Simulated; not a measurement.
# Zn2Cr4S8, r2SCAN: a self-consistent calculation at fixed positions

Program: an electronic-structure code (development build), plane waves with its own PAW datasets. The cell is strained, with displaced atoms. It was generated, and needn't be a real material.

## Input

Lengths are in Å, energies in eV and positions fractional. Keys for the starting density, mixing and convergence are left out.

```yaml
crystal:
  lattice:
    - [0.011058, 5.044636, 4.985916]
    - [4.748567, -0.042005, 5.038978]
    - [4.755265, 5.104397, -0.048703]
  atoms:
    - { symbol: Zn, position: [0.009786, 0.996631, 0.996503] }
    - { symbol: Zn, position: [0.250832, 0.24773, 0.249239] }
    - { symbol: Cr, position: [0.631086, 0.620849, 0.645073] }
    - { symbol: Cr, position: [0.119177, 0.633222, 0.623948] }
    - { symbol: Cr, position: [0.634003, 0.618433, 0.135361] }
    - { symbol: Cr, position: [0.630096, 0.113155, 0.62288] }
    - { symbol: S, position: [0.38829, 0.390298, 0.381696] }
    - { symbol: S, position: [0.39403, 0.867246, 0.866697] }
    - { symbol: S, position: [0.389414, 0.394169, 0.841269] }
    - { symbol: S, position: [0.880786, 0.383864, 0.873172] }
    - { symbol: S, position: [0.859522, 0.378972, 0.380817] }
    - { symbol: S, position: [0.866594, 0.85776, 0.86382] }
    - { symbol: S, position: [0.385156, 0.854407, 0.382002] }
    - { symbol: S, position: [0.856102, 0.875814, 0.405367] }
kpoints:
  mp_grid: { grid: [3, 3, 3], shift: [0.5, 0.5, 0.5] }
magnetization:
  spin_polarized: false
scf:
  occupations: { method: fermi_dirac, width: 0.0101 }
  lower_state_search: "off"
hamiltonian:
  pseudopotentials: { kind: paw }
  xc: r2scan
basis:
  ecutwfc: 500
```

## Result

- Free energy: -27434.7669 eV per cell, -1959.6262 eV per atom (its zero depends on the PAW datasets)
- Energy extrapolated to zero smearing: -27434.7648 eV per cell
- Valence electrons: 128
- k-points at the start of the run: 14
- Spin: not polarised

Electrons near each atom are the smooth valence density's integral over a sphere (radii in Å: Zn 1.40, Cr 1.40, S 1.32). The spheres may overlap, only waves up to 11 Å⁻¹ are summed, and the values aren't ionic charges.

| Atom | Electrons |
|---|---|
| Zn 1 | 11.64 |
| Zn 2 | 11.57 |
| Cr 3 | 13.48 |
| Cr 4 | 13.53 |
| Cr 5 | 13.46 |
| Cr 6 | 13.54 |
| S 7 | 5.49 |
| S 8 | 5.55 |
| S 9 | 5.46 |
| S 10 | 5.49 |
| S 11 | 5.49 |
| S 12 | 5.54 |
| S 13 | 5.47 |
| S 14 | 5.55 |

Long-wave Fourier components of the smooth valence density, as the integral over the cell of the density times exp(-iG·r), in electrons:

| h k l | d, Å | Re | Im |
|---|---|---|---|
| 0 0 1 | 5.760 | -8.55 | 9.48 |
| 0 1 0 | 5.750 | -8.08 | 9.40 |
| 1 1 1 | 5.690 | -8.35 | -10.1 |
| 1 0 0 | 5.673 | -7.36 | 9.43 |
| 1 0 1 | 5.095 | -0.44 | -0.37 |
| 1 1 0 | 5.036 | -0.25 | -0.72 |
| 0 1 1 | 4.746 | -3.05 | 0.26 |
| 0 1 -1 | 3.618 | 18.5 | -0.60 |
| 2 1 1 | 3.546 | 18.5 | -0.90 |
| 1 1 2 | 3.479 | 18.9 | 4.93 |
| 1 -1 0 | 3.466 | 18.1 | -1.31 |
| 1 2 1 | 3.456 | 18.5 | -1.57 |
| 1 0 -1 | 3.452 | 18.3 | -1.11 |
| 1 0 2 | 3.068 | 25.1 | 18.0 |

This state isn't known to be the ground state. Spin polarisation was switched off, and a magnetic state may lie much lower.
